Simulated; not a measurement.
# K2Au8Sn4, PBE: a self-consistent calculation at fixed positions

Program: an electronic-structure code (development build), plane waves with its own PAW datasets. The cell is strained, with displaced atoms. It was generated, and needn't be a real material.

## Input

Lengths are in Å, energies in eV and positions fractional. Keys for the starting density, mixing and convergence are left out.

```yaml
crystal:
  lattice:
    - [-4.30706, 4.517832, 4.066696]
    - [4.272631, -4.608711, 4.127764]
    - [4.38722, 4.688871, -4.16501]
  atoms:
    - { symbol: K, position: [0.472769, 0.984447, 0.492359] }
    - { symbol: K, position: [0.003955, 0.503717, 0.51497] }
    - { symbol: Au, position: [0.226534, 0.222707, 0.295026] }
    - { symbol: Au, position: [0.793374, 0.047274, 0.999184] }
    - { symbol: Au, position: [0.888698, 0.920933, 0.694566] }
    - { symbol: Au, position: [0.088211, 0.806739, 0.003036] }
    - { symbol: Au, position: [0.730871, 0.470777, 0.005716] }
    - { symbol: Au, position: [0.26852, 0.239897, 0.678436] }
    - { symbol: Au, position: [0.416091, 0.724307, 0.962508] }
    - { symbol: Au, position: [0.579433, 0.588861, 0.292153] }
    - { symbol: Sn, position: [0.630885, 0.626783, 0.722177] }
    - { symbol: Sn, position: [0.376924, 0.100442, 0.997528] }
    - { symbol: Sn, position: [0.897341, 0.897571, 0.285446] }
    - { symbol: Sn, position: [0.077123, 0.393938, 0.012729] }
kpoints:
  mp_grid: { grid: [3, 3, 3], shift: [0.0, 0.0, 0.0] }
magnetization:
  spin_polarized: false
scf:
  occupations: { method: fermi_dirac }
  lower_state_search: "off"
hamiltonian:
  pseudopotentials: { kind: paw }
  xc: pbe
basis:
  ecutwfc: 420
```

## Result

- Free energy: -132367.8446 eV per cell, -9454.8460 eV per atom (its zero depends on the PAW datasets)
- Energy extrapolated to zero smearing: -132367.7647 eV per cell
- Valence electrons: 226
- k-points at the start of the run: 14
- Spin: not polarised

Electrons near each atom are the smooth valence density's integral over a sphere (radii in Å: K 1.40, Au 1.40, Sn 1.40). The spheres may overlap, only waves up to 11 Å⁻¹ are summed, and the values aren't ionic charges.

| Atom | Electrons |
|---|---|
| K 1 | 7.86 |
| K 2 | 7.85 |
| Au 3 | 17.95 |
| Au 4 | 18.07 |
| Au 5 | 18.07 |
| Au 6 | 18.06 |
| Au 7 | 17.91 |
| Au 8 | 17.82 |
| Au 9 | 17.85 |
| Au 10 | 17.90 |
| Sn 11 | 12.46 |
| Sn 12 | 12.35 |
| Sn 13 | 12.39 |
| Sn 14 | 12.24 |

Long-wave Fourier components of the smooth valence density, as its integral over the cell times exp(-iG·r), in electrons:

| h k l | d, Å | Re | Im |
|---|---|---|---|
| 0 0 1 | 6.363 | 49.2 | 1.37 |
| 1 -1 0 | 6.251 | 58.1 | -1.49 |
| 0 1 -1 | 6.186 | 5.10 | 4.26 |
| 1 0 0 | 6.055 | 4.39 | 1.62 |
| 1 0 -1 | 5.976 | 6.44 | 4.91 |
| 0 1 0 | 5.927 | 8.48 | 10.0 |
| 1 -1 1 | 4.602 | -29.8 | -4.21 |
| 1 -1 -1 | 4.329 | -23.3 | 1.50 |
| 1 1 -1 | 4.096 | 39.6 | -3.45 |
| 0 1 -2 | 3.697 | 10.2 | 9.15 |
| 1 -2 1 | 3.641 | -6.58 | 18.7 |
| 1 0 1 | 3.629 | 0.47 | 6.81 |
| 2 -1 0 | 3.598 | -8.06 | 7.08 |
| 1 0 -2 | 3.578 | 3.25 | 10.6 |

This state isn't known to be the ground state.
